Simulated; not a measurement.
# TeIAl, PBE: a self-consistent calculation at fixed positions

Program: an electronic-structure code (development build), plane waves with its own PAW datasets. The cell is a known structure type with other elements put in, then strained and with its atoms displaced. It was generated, and needn't be a real material.

## Input

Lengths are in Å, energies in eV and positions fractional. Keys for the starting density, mixing and convergence are left out.

```yaml
crystal:
  lattice:
    - [4.066522, 0.085761, 0.054452]
    - [-1.95899, 3.482321, -0.134145]
    - [0.085638, -0.194165, 6.604402]
  atoms:
    - { symbol: Te, position: [0.664102, 0.314377, 0.411186] }
    - { symbol: I, position: [0.369458, 0.704482, 0.718499] }
    - { symbol: Al, position: [0.004153, 0.993471, 0.994463] }
kpoints:
  mp_grid: { grid: [5, 5, 3], shift: [0.5, 0.5, 0.5] }
magnetization:
  spin_polarized: false
scf:
  occupations: { method: fermi_dirac, width: 0.1362 }
  lower_state_search: "off"
hamiltonian:
  pseudopotentials: { kind: paw }
  xc: pbe
basis:
  ecutwfc: 420
```

## Result

- Free energy: -15028.7868 eV per cell, -5009.5956 eV per atom (its zero depends on the PAW datasets)
- Energy extrapolated to zero smearing: -15028.7137 eV per cell
- Valence electrons: 36
- k-points at the start of the run: 38
- Spin: not polarised

Electrons near each atom are the smooth valence density's integral over a sphere (radii in Å: Te 1.40, I 1.40, Al 1.40). The spheres may overlap, only waves up to 11 Å⁻¹ are summed, and the values aren't ionic charges.

| Atom | Electrons |
|---|---|
| Te 1 | 13.97 |
| I 2 | 15.07 |
| Al 3 | 1.65 |

Long-wave Fourier components of the smooth valence density, as its integral over the cell times exp(-iG·r), in electrons:

| h k l | d, Å | Re | Im |
|---|---|---|---|
| 0 0 1 | 6.593 | -12.8 | 7.20 |
| 1 0 0 | 3.586 | -12.5 | 0.73 |
| 0 1 0 | 3.518 | -6.60 | 1.19 |
| 1 -1 0 | 3.454 | -11.1 | 1.16 |
| 0 0 2 | 3.297 | -5.02 | 5.05 |
| 0 1 -1 | 3.185 | 19.2 | 6.57 |
| 1 0 -1 | 3.158 | -5.81 | -1.30 |
| 1 0 1 | 3.143 | 18.0 | -9.93 |
| 1 -1 1 | 3.130 | -6.60 | 2.70 |
| 0 1 1 | 3.029 | -9.99 | 4.66 |
| 1 -1 -1 | 2.994 | 18.5 | 6.82 |
| 0 1 -2 | 2.482 | -8.54 | -8.83 |
| 1 -1 2 | 2.451 | 10.3 | -11.7 |
| 1 0 -2 | 2.434 | 11.7 | 9.75 |

This state isn't known to be the ground state.
